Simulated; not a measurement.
# Rb2, a composed functional: a self-consistent calculation at fixed positions

Program: an electronic-structure code (development build), plane waves with its own PAW datasets. The cell is a known structure type with other elements put in, then strained and with its atoms displaced. It was generated, and needn't be a real material.

## Input

Lengths are in Å, energies in eV and positions fractional. Keys for the starting density, mixing and convergence are left out.

```yaml
crystal:
  lattice:
    - [4.142372, -0.036626, 0.081517]
    - [-2.102905, 3.595708, 0.020939]
    - [0.126996, 0.110989, 6.484664]
  atoms:
    - { symbol: Rb, position: [0.29484, 0.63617, 0.209123] }
    - { symbol: Rb, position: [0.686275, 0.315435, 0.787081] }
kpoints:
  mp_grid: { grid: [5, 5, 3], shift: [0.5, 0.0, 0.5] }
magnetization:
  spin_polarized: false
scf:
  occupations: { method: fermi_dirac }
  lower_state_search: "off"
hamiltonian:
  pseudopotentials: { kind: paw }
  xc: { exchange: r2scan, correlation: pbe }
basis:
  ecutwfc: 500
```

## Result

- Free energy: -6553.8397 eV per cell, -3276.9199 eV per atom (its zero depends on the PAW datasets)
- Energy extrapolated to zero smearing: -6553.8012 eV per cell
- Valence electrons: 18
- k-points at the start of the run: 38
- Spin: not polarised

Electrons near each atom are the smooth valence density's integral over a sphere (radii in Å: Rb 1.40). The spheres may overlap, only waves up to 11 Å⁻¹ are summed, and the values aren't ionic charges.

| Atom | Electrons |
|---|---|
| Rb 1 | 7.50 |
| Rb 2 | 7.50 |

Long-wave Fourier components of the smooth valence density, as its integral over the cell times exp(-iG·r), in electrons:

| h k l | d, Å | Re | Im |
|---|---|---|---|
| 0 0 1 | 6.478 | 3.49 | 0.04 |
| 1 -1 0 | 3.612 | -6.08 | 0.56 |
| 0 1 0 | 3.575 | -5.15 | -0.79 |
| 1 0 0 | 3.554 | -3.21 | -0.19 |
| 0 0 2 | 3.239 | -7.93 | -0.19 |
| 1 0 1 | 3.186 | -8.81 | -0.63 |
| 1 -1 1 | 3.178 | 5.45 | -0.44 |
| 0 1 1 | 3.178 | 6.10 | 1.01 |
| 1 -1 -1 | 3.132 | -7.91 | 0.83 |
| 0 1 -1 | 3.085 | -8.06 | -1.14 |
| 1 0 -1 | 3.050 | 7.11 | 0.34 |
| 1 0 2 | 2.458 | -0.93 | -0.08 |
| 0 1 2 | 2.443 | 5.23 | 0.93 |
| 1 -1 2 | 2.432 | 5.53 | -0.38 |

This state isn't known to be the ground state.
